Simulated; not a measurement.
# Si2O6Na4, PBE: a self-consistent calculation at fixed positions

Program: an electronic-structure code (development build), plane waves with its own PAW datasets. The cell is strained, with displaced atoms. It was generated, and needn't be a real material.

## Input

Lengths are in Å, energies in eV and positions fractional. Keys for the starting density, mixing and convergence are left out.

```yaml
crystal:
  lattice:
    - [-0.182825, 6.016626, 0.248461]
    - [5.377451, -3.166691, 0.000175]
    - [-0.114744, -0.198521, -4.965333]
  atoms:
    - { symbol: Si, position: [0.159932, 0.000804, 0.445219] }
    - { symbol: Si, position: [0.835072, 0.003918, 0.929205] }
    - { symbol: O, position: [0.418862, 0.253451, 0.501269] }
    - { symbol: O, position: [0.575793, 0.729812, 0.998209] }
    - { symbol: O, position: [0.16266, 0.746389, 0.512668] }
    - { symbol: O, position: [0.841644, 0.264655, 0.994829] }
    - { symbol: Na, position: [0.513863, 0.340319, 0.006924] }
    - { symbol: Na, position: [0.486222, 0.670705, 0.497179] }
    - { symbol: Na, position: [0.163404, 0.656408, 0.003054] }
    - { symbol: Na, position: [0.81738, 0.328026, 0.49112] }
    - { symbol: O, position: [0.076528, 0.996576, 0.105357] }
    - { symbol: O, position: [0.916868, 0.992595, 0.597039] }
kpoints:
  mp_grid: { grid: [4, 4, 4], shift: [0.0, 0.5, 0.5] }
magnetization:
  spin_polarized: false
scf:
  occupations: { method: fermi_dirac }
  lower_state_search: "off"
hamiltonian:
  pseudopotentials: { kind: paw }
  xc: pbe
basis:
  ecutwfc: 420
```

## Result

- Free energy: -10634.3558 eV per cell, -886.1963 eV per atom (its zero depends on the PAW datasets)
- Energy extrapolated to zero smearing: -10634.3558 eV per cell
- Valence electrons: 80
- k-points at the start of the run: 32
- Spin: not polarised

Electrons near each atom are the smooth valence density's integral over a sphere (radii in Å: Si 1.40, O 0.95, Na 1.40). The spheres may overlap, only waves up to 11 Å⁻¹ are summed, and the values aren't ionic charges.

| Atom | Electrons |
|---|---|
| Si 1 | 7.27 |
| Si 2 | 6.49 |
| O 3 | 5.90 |
| O 4 | 5.78 |
| O 5 | 5.80 |
| O 6 | 5.79 |
| Na 7 | 8.41 |
| Na 8 | 8.44 |
| Na 9 | 8.45 |
| Na 10 | 8.43 |
| O 11 | 5.93 |
| O 12 | 5.89 |

Long-wave Fourier components of the smooth valence density, as the integral over the cell of the density times exp(-iG·r), in electrons:

| h k l | d, Å | Re | Im |
|---|---|---|---|
| 1 -1 0 | 5.358 | -0.45 | -0.46 |
| 0 1 0 | 5.274 | -1.64 | 0.21 |
| 1 0 0 | 5.075 | -0.17 | 0.40 |
| 0 0 1 | 4.948 | -0.25 | -0.33 |
| 1 -1 -1 | 3.727 | 4.20 | 0.30 |
| 1 0 -1 | 3.724 | 4.11 | 0.35 |
| 0 1 -1 | 3.703 | -1.42 | -0.51 |
| 1 -1 1 | 3.550 | -3.38 | -0.41 |
| 0 1 1 | 3.521 | -2.80 | 0.17 |
| 1 0 1 | 3.386 | -2.41 | 0.24 |
| 1 -2 0 | 3.120 | 28.0 | -1.00 |
| 2 -1 0 | 2.997 | -22.3 | -0.45 |
| 1 1 0 | 2.952 | 27.0 | 0.30 |
| 2 -2 0 | 2.679 | 9.75 | -0.01 |

This state isn't known to be the ground state.
